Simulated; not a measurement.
# Mg4Gd2, PBE: a self-consistent calculation at fixed positions

Program: an electronic-structure code (development build), plane waves with its own PAW datasets. The cell is a crystal's, with a point defect. It was generated, and needn't be a real material.

## Input

Lengths are in Å, energies in eV and positions fractional. Keys for the starting density, mixing and convergence are left out.

```yaml
crystal:
  lattice:
    - [-0.016968, 4.199493, 4.312022]
    - [4.377742, -0.158031, 4.453086]
    - [4.296195, 4.259011, -0.076485]
  atoms:
    - { symbol: Mg, position: [0.017192, 0.968155, 0.043543] }
    - { symbol: Gd, position: [0.21768, 0.269134, 0.252337] }
    - { symbol: Gd, position: [0.621492, 0.600282, 0.60359] }
    - { symbol: Mg, position: [0.091725, 0.728116, 0.544709] }
    - { symbol: Mg, position: [0.561774, 0.673099, 0.179021] }
    - { symbol: Mg, position: [0.619936, 0.167175, 0.60264] }
kpoints:
  mp_grid: { grid: [4, 4, 4], shift: [0.5, 0.5, 0.0] }
magnetization:
  spin_polarized: false
scf:
  occupations: { method: fermi_dirac }
  lower_state_search: "off"
hamiltonian:
  pseudopotentials: { kind: paw }
  xc: pbe
basis:
  ecutwfc: 420
```

## Result

- Free energy: -26343.6222 eV per cell, -4390.6037 eV per atom (its zero depends on the PAW datasets)
- Energy extrapolated to zero smearing: -26342.7378 eV per cell
- Valence electrons: 76
- k-points at the start of the run: 32
- Spin: not polarised

Electrons near each atom are the smooth valence density's integral over a sphere (radii in Å: Mg 1.40, Gd 1.40). The spheres may overlap, only waves up to 11 Å⁻¹ are summed, and the values aren't ionic charges.

| Atom | Electrons |
|---|---|
| Mg 1 | 8.78 |
| Gd 2 | 15.80 |
| Gd 3 | 16.03 |
| Mg 4 | 9.04 |
| Mg 5 | 9.09 |
| Mg 6 | 8.99 |

Long-wave Fourier components of the smooth valence density, as its integral over the cell times exp(-iG·r), in electrons:

| h k l | d, Å | Re | Im |
|---|---|---|---|
| 0 1 0 | 5.178 | -5.98 | 4.61 |
| 0 0 1 | 5.050 | -14.9 | -8.25 |
| 1 0 0 | 4.961 | -5.94 | -0.57 |
| 1 1 1 | 4.933 | -5.72 | 9.22 |
| 1 1 0 | 4.416 | 3.35 | -6.48 |
| 0 1 1 | 4.344 | 3.60 | -5.09 |
| 1 0 1 | 4.303 | -7.80 | -12.5 |
| 0 1 -1 | 3.162 | 17.3 | -1.72 |
| 1 2 1 | 3.119 | 13.8 | -10.4 |
| 1 -1 0 | 3.092 | 21.6 | -3.09 |
| 1 0 -1 | 3.076 | 23.2 | -1.24 |
| 1 1 2 | 3.024 | 14.7 | 0.98 |
| 2 1 1 | 3.009 | 14.3 | -3.94 |
| 1 2 0 | 2.707 | 16.7 | 27.8 |

This state isn't known to be the ground state.
